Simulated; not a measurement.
# H2, a composed functional: a self-consistent calculation at fixed positions

Program: an electronic-structure code (development build), plane waves with its own PAW datasets. The system is an isolated atom, molecule or cluster in a periodic box.

## Input

Lengths are in Å, energies in eV and positions fractional. Keys for the starting density, mixing and convergence are left out.

```yaml
crystal:
  lattice:
    - [10.194005, 0.0, 0.0]
    - [0.0, 9.424946, 0.0]
    - [0.0, 0.0, 11.743176]
  atoms:
    - { symbol: H, position: [0.061075, 0.991883, 0.580571] }
    - { symbol: H, position: [0.007862, 0.993306, 0.5882] }
kpoints:
  mp_grid: { grid: [1, 1, 1], shift: [0.0, 0.0, 0.0] }
magnetization:
  spin_polarized: false
scf:
  occupations: { method: fermi_dirac }
  lower_state_search: "off"
hamiltonian:
  pseudopotentials: { kind: paw }
  xc: { exchange: r2scan, correlation: pbesol }
basis:
  ecutwfc: 500
```

## Result

- Free energy: -31.2874 eV per cell, -15.6437 eV per atom (its zero depends on the PAW datasets)
- Energy extrapolated to zero smearing: -31.2874 eV per cell
- Valence electrons: 2
- k-points at the start of the run: 1
- Spin: not polarised

Electrons near each atom are the smooth valence density's integral over a sphere (radii in Å: H 0.66). The spheres may overlap, only waves up to 11 Å⁻¹ are summed, and the values aren't ionic charges.

| Atom | Electrons |
|---|---|
| H 1 | 1.02 |
| H 2 | 1.02 |

Long-wave Fourier components of the smooth valence density, as its integral over the cell times exp(-iG·r), in electrons:

| h k l | d, Å | Re | Im |
|---|---|---|---|
| 0 0 1 | 11.743 | -1.68 | 0.98 |
| 1 0 0 | 10.194 | 1.87 | -0.41 |
| 0 1 0 | 9.425 | 1.92 | 0.09 |
| 1 0 1 | 7.698 | -1.38 | 1.27 |
| 1 0 -1 | 7.698 | -1.78 | -0.58 |
| 0 1 1 | 7.350 | -1.66 | 0.87 |
| 0 1 -1 | 7.350 | -1.57 | -1.02 |
| 1 1 0 | 6.920 | 1.82 | -0.31 |
| 1 -1 0 | 6.920 | 1.78 | -0.48 |
| 1 1 1 | 5.962 | -1.38 | 1.16 |
| 1 1 -1 | 5.962 | -1.68 | -0.63 |
| 1 -1 1 | 5.962 | -1.26 | 1.28 |
| 1 -1 -1 | 5.962 | -1.73 | -0.47 |
| 0 0 2 | 5.872 | 0.88 | -1.58 |

This state isn't known to be the ground state.
